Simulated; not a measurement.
# Se4In2Tl2, a composed functional: a self-consistent calculation at fixed positions

Program: an electronic-structure code (development build), plane waves with its own PAW datasets. The cell is strained, with displaced atoms. It was generated, and needn't be a real material.

## Input

Lengths are in Å, energies in eV and positions fractional. Keys for the starting density, mixing and convergence are left out.

```yaml
crystal:
  lattice:
    - [-4.011376, 3.951594, 3.373251]
    - [4.014788, -3.986128, 3.417835]
    - [4.04125, 4.016001, -3.413827]
  atoms:
    - { symbol: Se, position: [0.645256, 0.114098, 0.792637] }
    - { symbol: Se, position: [0.191248, 0.318086, 0.535167] }
    - { symbol: Se, position: [0.297691, 0.789425, 0.156515] }
    - { symbol: Se, position: [0.86971, 0.671916, 0.526727] }
    - { symbol: In, position: [0.243451, 0.249827, 0.999845] }
    - { symbol: In, position: [0.789006, 0.756094, 0.016085] }
    - { symbol: Tl, position: [0.749908, 0.231089, 0.518656] }
    - { symbol: Tl, position: [0.233044, 0.723532, 0.488156] }
kpoints:
  mp_grid: { grid: [4, 4, 3], shift: [0.5, 0.0, 0.5] }
magnetization:
  spin_polarized: false
scf:
  occupations: { method: fermi_dirac }
  lower_state_search: "off"
hamiltonian:
  pseudopotentials: { kind: paw }
  xc: { exchange: r2scan, correlation: pbesol }
basis:
  ecutwfc: 500
```

## Result

- Free energy: -56124.0019 eV per cell, -7015.5002 eV per atom (its zero depends on the PAW datasets)
- Energy extrapolated to zero smearing: -56124.0002 eV per cell
- Valence electrons: 116
- k-points at the start of the run: 24
- Spin: not polarised

Electrons near each atom are the smooth valence density's integral over a sphere (radii in Å: Se 1.40, In 1.40, Tl 1.40). The spheres may overlap, only waves up to 11 Å⁻¹ are summed, and the values aren't ionic charges.

| Atom | Electrons |
|---|---|
| Se 1 | 15.38 |
| Se 2 | 15.06 |
| Se 3 | 15.14 |
| Se 4 | 15.23 |
| In 5 | 11.24 |
| In 6 | 11.22 |
| Tl 7 | 11.48 |
| Tl 8 | 11.64 |

Long-wave Fourier components of the smooth valence density, as the integral over the cell of the density times exp(-iG·r), in electrons:

| h k l | d, Å | Re | Im |
|---|---|---|---|
| 0 0 1 | 5.686 | -15.7 | 6.71 |
| 1 -1 0 | 5.644 | -13.2 | 0.32 |
| 0 1 0 | 5.195 | 1.50 | 3.90 |
| 0 1 -1 | 5.194 | -6.09 | 0.17 |
| 1 0 -1 | 5.189 | 4.51 | 0.26 |
| 1 0 0 | 5.142 | 5.92 | -5.38 |
| 1 -1 -1 | 4.028 | 14.8 | 1.05 |
| 1 -1 1 | 3.984 | 10.4 | 0.80 |
| 1 1 -1 | 3.395 | 14.2 | 6.05 |
| 1 0 -2 | 3.189 | 33.3 | -0.71 |
| 0 1 1 | 3.180 | 33.4 | 8.45 |
| 0 1 -2 | 3.179 | -29.4 | -2.94 |
| 1 -2 0 | 3.177 | -35.5 | 11.3 |
| 1 -2 1 | 3.166 | 30.2 | -12.8 |

This state isn't known to be the ground state.
